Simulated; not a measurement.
# SbS4Be3, a composed functional: a self-consistent calculation at fixed positions

Program: an electronic-structure code (development build), plane waves with its own PAW datasets. The cell is a known structure type with other elements put in, at an estimated volume. It was generated, and needn't be a real material.

## Input

Lengths are in Å, energies in eV and positions fractional. Keys for the starting density, mixing and convergence are left out.

```yaml
crystal:
  lattice:
    - [-3.324847, 3.324847, 3.324847]
    - [3.324847, -3.324847, 3.324847]
    - [3.324847, 3.324847, -3.324847]
  atoms:
    - { symbol: Sb, position: [0.0, 0.0, 0.0] }
    - { symbol: S, position: [0.3804, 0.3804, 0.3804] }
    - { symbol: S, position: [0.6196, 0.0, 0.0] }
    - { symbol: S, position: [0.0, 0.0, 0.6196] }
    - { symbol: S, position: [0.0, 0.6196, 0.0] }
    - { symbol: Be, position: [0.0, 0.5, 0.5] }
    - { symbol: Be, position: [0.5, 0.0, 0.5] }
    - { symbol: Be, position: [0.5, 0.5, 0.0] }
kpoints:
  mp_grid: { grid: [2, 2, 2], shift: [0, 0, 0] }
magnetization:
  spin_polarized: false
scf:
  occupations: { method: fermi_dirac }
hamiltonian:
  pseudopotentials: { kind: paw }
  xc: { exchange: pbesol, correlation: pbesol, exx: { coeff: 0.088 } }
basis:
  ecutwfc: 420
```

## Result

The hybrid ran on the mesh above. Its free energy and density were then corrected to a 4×4×4 mesh, by adding the change that a PBEsol run showed between the two meshes.

- Free energy: -10229.3962 eV per cell, -1278.6745 eV per atom (its zero depends on the PAW datasets)
- Valence electrons: 45
- k-points at the start of the run: 3
- Spin: not polarised

Electrons near each atom are the smooth valence density's integral over a sphere (radii in Å: Sb 1.40, S 1.32, Be 1.31). The spheres may overlap, only waves up to 11 Å⁻¹ are summed, and the values aren't ionic charges.

| Atom | Electrons |
|---|---|
| Sb 1 | 13.93 |
| S 2 | 5.40 |
| S 3 | 5.40 |
| S 4 | 5.40 |
| S 5 | 5.40 |
| Be 6 | 1.13 |
| Be 7 | 1.13 |
| Be 8 | 1.13 |

Long-wave Fourier components of the smooth valence density, as its integral over the cell times exp(-iG·r), in electrons:

| h k l | d, Å | Re | Im |
|---|---|---|---|
| 0 0 1 | 4.702 | 12.8 | 0.00 |
| 0 1 0 | 4.702 | 12.8 | 0.00 |
| 0 1 -1 | 4.702 | 12.8 | 0.00 |
| 1 0 0 | 4.702 | 12.8 | 0.00 |
| 1 0 -1 | 4.702 | 12.8 | 0.00 |
| 1 -1 0 | 4.702 | 12.8 | 0.00 |
| 1 1 -1 | 3.325 | 2.24 | 0.00 |
| 1 -1 1 | 3.325 | 2.24 | 0.00 |
| 1 -1 -1 | 3.325 | 2.24 | 0.00 |
| 0 1 1 | 2.715 | 6.96 | 5.20 |
| 0 1 -2 | 2.715 | 6.96 | 5.20 |
| 0 2 -1 | 2.715 | 6.96 | -5.20 |
| 1 0 1 | 2.715 | 6.96 | 5.20 |
| 1 0 -2 | 2.715 | 6.96 | 5.20 |

This state isn't known to be the ground state.
